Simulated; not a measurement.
# Se4Tl2Pd2, RPBE with spin-orbit coupling: a self-consistent calculation at fixed positions

Program: an electronic-structure code (development build), plane waves with its own PAW datasets. The cell is a known structure type with other elements put in, at an estimated volume. It was generated, and needn't be a real material.

## Input

Lengths are in Å, energies in eV and positions fractional. Keys for the starting density, mixing and convergence are left out.

```yaml
crystal:
  lattice:
    - [0.0, 5.849802, 0.0]
    - [5.849802, 0.0, 0.0]
    - [2.924901, 2.924901, -5.81727]
  atoms:
    - { symbol: Se, position: [0.375, 0.355, 0.75] }
    - { symbol: Se, position: [0.645, 0.125, 0.25] }
    - { symbol: Se, position: [0.875, 0.895, 0.75] }
    - { symbol: Se, position: [0.105, 0.625, 0.25] }
    - { symbol: Tl, position: [0.5, 0.5, 0.0] }
    - { symbol: Tl, position: [0.25, 0.75, 0.5] }
    - { symbol: Pd, position: [0.0, 0.0, 0.0], spin: 1, spin_axis: [0.40977, 0.40977, -0.81497] }
    - { symbol: Pd, position: [0.75, 0.25, 0.5], spin: 1, spin_axis: [0.40977, 0.40977, -0.81497] }
kpoints:
  mp_grid: { grid: [4, 4, 3], shift: [0.5, 0.5, 0.0] }
magnetization:
  noncollinear: true
  spin_orbit: true
scf:
  occupations: { method: fermi_dirac }
hamiltonian:
  pseudopotentials: { kind: paw_fr }
  xc: rpbe
basis:
  ecutwfc: 420
```

## Result

- Free energy: -58856.4191 eV per cell, -7357.0524 eV per atom (its zero depends on the PAW datasets)
- Energy extrapolated to zero smearing: -58856.3321 eV per cell
- Valence electrons: 126
- k-points at the start of the run: 26
- Spin: spinor wavefunctions, with every site's spin moment under 0.01 μB

Electrons near each atom are the smooth valence density's integral over a sphere (radii in Å: Se 1.40, Tl 1.40, Pd 1.40). The spheres may overlap, only waves up to 11 Å⁻¹ are summed, and the values aren't ionic charges.

| Atom | Electrons |
|---|---|
| Se 1 | 15.17 |
| Se 2 | 15.17 |
| Se 3 | 15.17 |
| Se 4 | 15.17 |
| Tl 5 | 11.49 |
| Tl 6 | 11.49 |
| Pd 7 | 17.41 |
| Pd 8 | 17.41 |

Long-wave Fourier components of the smooth valence density, as its integral over the cell times exp(-iG·r), in electrons:

| h k l | d, Å | Re | Im |
|---|---|---|---|
| 0 1 0 | 5.226 | 7.67 | -7.67 |
| 0 1 1 | 5.226 | 7.67 | 7.67 |
| 1 0 0 | 5.226 | 7.67 | 7.67 |
| 1 0 1 | 5.226 | 7.67 | -7.67 |
| 1 1 0 | 3.371 | 40.8 | 46.2 |
| 1 1 2 | 3.371 | 40.8 | -46.2 |
| 1 -1 1 | 3.371 | 40.8 | 46.2 |
| 1 -1 -1 | 3.371 | 40.8 | -46.2 |
| 0 1 2 | 3.232 | 2.90 | -2.90 |
| 0 1 -1 | 3.232 | 2.90 | 2.90 |
| 1 0 2 | 3.232 | 2.90 | 2.90 |
| 1 0 -1 | 3.232 | 2.90 | -2.90 |
| 0 2 1 | 2.925 | -5.80 | 0.00 |
| 2 0 1 | 2.925 | -5.80 | 0.00 |

This state isn't known to be the ground state.
